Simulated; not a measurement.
# N4Si4, a composed functional: a self-consistent calculation at fixed positions

Program: an electronic-structure code (development build), plane waves with its own PAW datasets. The cell is a known structure type with other elements put in, at an estimated volume. It was generated, and needn't be a real material.

## Input

Lengths are in Å, energies in eV and positions fractional. Keys for the starting density, mixing and convergence are left out.

```yaml
crystal:
  lattice:
    - [5.43317, 0.0, 0.0]
    - [0.0, 5.124509, 0.0]
    - [0.0, 0.0, 3.300019]
  atoms:
    - { symbol: "N", position: [0.195, 0.01, 0.25] }
    - { symbol: "N", position: [0.805, 0.99, 0.75] }
    - { symbol: "N", position: [0.695, 0.49, 0.75] }
    - { symbol: "N", position: [0.305, 0.51, 0.25] }
    - { symbol: Si, position: [0.59, 0.195, 0.25] }
    - { symbol: Si, position: [0.41, 0.805, 0.75] }
    - { symbol: Si, position: [0.09, 0.305, 0.75] }
    - { symbol: Si, position: [0.91, 0.695, 0.25] }
kpoints:
  mp_grid: { grid: [4, 4, 5], shift: [0.0, 0.5, 0.0] }
magnetization:
  spin_polarized: false
scf:
  occupations: { method: methfessel_paxton, width: 0.2324 }
  lower_state_search: "off"
hamiltonian:
  pseudopotentials: { kind: paw }
  xc: { exchange: r2scan, correlation: pbe }
basis:
  ecutwfc: 500
```

## Result

- Free energy: -4084.1533 eV per cell, -510.5192 eV per atom (its zero depends on the PAW datasets)
- Energy extrapolated to zero smearing: -4084.1543 eV per cell
- Valence electrons: 36
- k-points at the start of the run: 18
- Spin: not polarised

Electrons near each atom are the smooth valence density's integral over a sphere (radii in Å: N 1.02, Si 1.40). The spheres may overlap, only waves up to 11 Å⁻¹ are summed, and the values aren't ionic charges.

| Atom | Electrons |
|---|---|
| N 1 | 4.67 |
| N 2 | 4.67 |
| N 3 | 4.67 |
| N 4 | 4.67 |
| Si 5 | 3.13 |
| Si 6 | 3.13 |
| Si 7 | 3.13 |
| Si 8 | 3.13 |

Long-wave Fourier components of the smooth valence density, as its integral over the cell times exp(-iG·r), in electrons:

| h k l | d, Å | Re | Im |
|---|---|---|---|
| 1 1 0 | 3.728 | 3.45 | 0.00 |
| 1 -1 0 | 3.728 | 3.45 | 0.00 |
| 1 0 1 | 2.821 | -10.5 | 0.00 |
| 1 0 -1 | 2.821 | 10.5 | 0.00 |
| 2 0 0 | 2.717 | -8.46 | 0.00 |
| 0 2 0 | 2.562 | 10.0 | 0.00 |
| 1 1 1 | 2.471 | 1.16 | 0.00 |
| 1 1 -1 | 2.471 | -1.16 | 0.00 |
| 1 -1 1 | 2.471 | -1.16 | 0.00 |
| 1 -1 -1 | 2.471 | 1.16 | 0.00 |
| 2 1 0 | 2.400 | -1.75 | 0.00 |
| 2 -1 0 | 2.400 | 1.75 | 0.00 |
| 1 2 0 | 2.317 | -0.77 | 0.00 |
| 1 -2 0 | 2.317 | 0.77 | 0.00 |

This state isn't known to be the ground state.
